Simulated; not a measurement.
# SrVO3, a composed functional: a self-consistent calculation at fixed positions

Program: an electronic-structure code (development build), plane waves with its own PAW datasets. The cell is a known structure type with other elements put in, at an estimated volume. It was generated, and needn't be a real material.

## Input

Lengths are in Å, energies in eV and positions fractional. Keys for the starting density, mixing and convergence are left out.

```yaml
crystal:
  lattice:
    - [4.004348, 0.0, 0.0]
    - [0.0, 4.004348, 0.0]
    - [0.0, 0.0, 4.004348]
  atoms:
    - { symbol: Sr, position: [0.5, 0.5, 0.5] }
    - { symbol: V, position: [0.0, 0.0, 0.0], spin: 2.0 }
    - { symbol: O, position: [0.5, 0.0, 0.0] }
    - { symbol: O, position: [0.0, 0.5, 0.0] }
    - { symbol: O, position: [0.0, 0.0, 0.5] }
kpoints:
  mp_grid: { grid: [5, 5, 5], shift: [0, 0, 0] }
magnetization:
  spin_polarized: true
scf:
  occupations: { method: gaussian, width: 0.1451 }
hamiltonian:
  pseudopotentials: { kind: paw }
  xc: { exchange: pbesol, correlation: pbesol, exx: { coeff: 0.418 } }
basis:
  ecutwfc: 420
```

## Result

- Free energy: -8115.7797 eV per cell, -1623.1559 eV per atom (its zero depends on the PAW datasets)
- Energy extrapolated to zero smearing: -8115.7797 eV per cell
- Valence electrons: 41
- k-points at the start of the run: 10
- Spin: collinear
- Total spin moment of the cell: about 1.0 μB

Electrons near each atom are the smooth valence density's integral over a sphere (radii in Å: Sr 1.40, V 1.40, O 0.95). The spheres may overlap, only waves up to 11 Å⁻¹ are summed, and the values aren't ionic charges. The spin moments are the program's own, from other spheres that don't overlap.

| Atom | Electrons | Spin moment, μB |
|---|---|---|
| Sr 1 | 7.96 | 0.00 |
| V 2 | 12.58 | 0.86 |
| O 3 | 5.72 | -0.01 |
| O 4 | 5.72 | -0.01 |
| O 5 | 5.72 | -0.01 |

Long-wave Fourier components of the smooth valence density, as its integral over the cell times exp(-iG·r), in electrons:

| h k l | d, Å | Re | Im |
|---|---|---|---|
| 0 0 1 | 4.004 | 8.61 | 0.00 |
| 0 1 0 | 4.004 | 8.61 | 0.00 |
| 1 0 0 | 4.004 | 8.61 | 0.00 |
| 0 1 1 | 2.832 | 7.64 | 0.00 |
| 0 1 -1 | 2.832 | 7.53 | 0.00 |
| 1 0 1 | 2.832 | 7.53 | 0.00 |
| 1 0 -1 | 2.832 | 7.64 | 0.00 |
| 1 1 0 | 2.832 | 7.64 | 0.00 |
| 1 -1 0 | 2.832 | 7.53 | 0.00 |
| 1 1 1 | 2.312 | -7.55 | 0.00 |
| 1 1 -1 | 2.312 | -7.55 | 0.00 |
| 1 -1 1 | 2.312 | -7.66 | 0.00 |
| 1 -1 -1 | 2.312 | -7.55 | 0.00 |
| 0 0 2 | 2.002 | 16.9 | 0.00 |

This state isn't known to be the ground state.
